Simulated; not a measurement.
# Cd6Yb2P6, a composed functional +U: a self-consistent calculation at fixed positions

Program: an electronic-structure code (development build), plane waves with its own PAW datasets. The cell is a known structure type with other elements put in, at an estimated volume. It was generated, and needn't be a real material.

## Input

Lengths are in Å, energies in eV and positions fractional. Keys for the starting density, mixing and convergence are left out.

```yaml
crystal:
  lattice:
    - [4.203517, 0.0, 0.0]
    - [-2.101759, 3.640354, 0.0]
    - [0.0, 0.0, 20.595756]
  atoms:
    - { symbol: Cd, position: [0.3333, 0.6667, 0.12724] }
    - { symbol: Cd, position: [0.6666, 0.3333, 0.62724] }
    - { symbol: Cd, position: [0.3333, 0.6667, 0.37276] }
    - { symbol: Cd, position: [0.6667, 0.3334, 0.87276] }
    - { symbol: Yb, position: [0.0, 0.0, 0.0] }
    - { symbol: Yb, position: [0.0, 0.0, 0.5] }
    - { symbol: P, position: [0.3333, 0.6667, 0.57775] }
    - { symbol: P, position: [0.6666, 0.3333, 0.07775] }
    - { symbol: P, position: [0.3333, 0.6667, 0.92225] }
    - { symbol: P, position: [0.6667, 0.3334, 0.42225] }
    - { symbol: Cd, position: [0.3333, 0.6667, 0.75] }
    - { symbol: Cd, position: [0.6666, 0.3333, 0.25] }
    - { symbol: P, position: [0.3333, 0.6667, 0.25] }
    - { symbol: P, position: [0.6666, 0.3333, 0.75] }
kpoints:
  mp_grid: { grid: [5, 5, 1], shift: [0.0, 0.0, 0.5] }
magnetization:
  spin_polarized: false
scf:
  occupations: { method: fermi_dirac }
hamiltonian:
  pseudopotentials: { kind: paw }
  xc: { exchange: r2scan, correlation: pbe }
  hubbard:
    projectors: all-electron-ortho-atomic
    sites: [{ species: Yb, l: f, u_eff: 5.49 }]
basis:
  ecutwfc: 500
```

## Result

- Free energy: -81775.9089 eV per cell, -5841.1364 eV per atom (its zero depends on the PAW datasets)
- Energy extrapolated to zero smearing: -81775.8217 eV per cell
- Valence electrons: 198
- k-points at the start of the run: 13
- Spin: not polarised

Electrons near each atom are the smooth valence density's integral over a sphere (radii in Å: Cd 1.40, Yb 1.40, P 1.39). The spheres may overlap, only waves up to 11 Å⁻¹ are summed, and the values aren't ionic charges.

| Atom | Electrons |
|---|---|
| Cd 1 | 18.77 |
| Cd 2 | 18.77 |
| Cd 3 | 18.77 |
| Cd 4 | 18.77 |
| Yb 5 | 22.07 |
| Yb 6 | 22.07 |
| P 7 | 4.55 |
| P 8 | 4.55 |
| P 9 | 4.55 |
| P 10 | 4.55 |
| Cd 11 | 18.91 |
| Cd 12 | 18.91 |
| P 13 | 4.84 |
| P 14 | 4.84 |

Eigenvalues of the Hubbard occupation matrices (for one spin):

- Yb 5 4f: 0.94 0.98 0.98 1.00 1.00 1.00 1.00
- Yb 6 4f: 0.94 0.98 0.98 1.00 1.00 1.00 1.00

Long-wave Fourier components of the smooth valence density, as its integral over the cell times exp(-iG·r), in electrons:

| h k l | d, Å | Re | Im |
|---|---|---|---|
| 0 0 2 | 10.298 | 6.61 | 0.00 |
| 0 0 4 | 5.149 | 8.89 | 0.00 |
| 0 1 0 | 3.640 | -16.5 | 0.01 |
| 1 -1 0 | 3.640 | -16.5 | -0.02 |
| 1 0 0 | 3.640 | -16.5 | -0.01 |
| 0 1 1 | 3.585 | 11.5 | 0.00 |
| 0 1 -1 | 3.585 | -11.5 | 0.01 |
| 1 -1 1 | 3.585 | 11.5 | 0.00 |
| 1 -1 -1 | 3.585 | -11.5 | 0.00 |
| 1 0 1 | 3.585 | -11.5 | 0.00 |
| 1 0 -1 | 3.585 | 11.5 | 0.00 |
| 0 0 6 | 3.433 | -2.76 | 0.00 |
| 0 1 2 | 3.432 | 50.5 | -0.01 |
| 0 1 -2 | 3.432 | 50.5 | 0.01 |

This state isn't known to be the ground state.
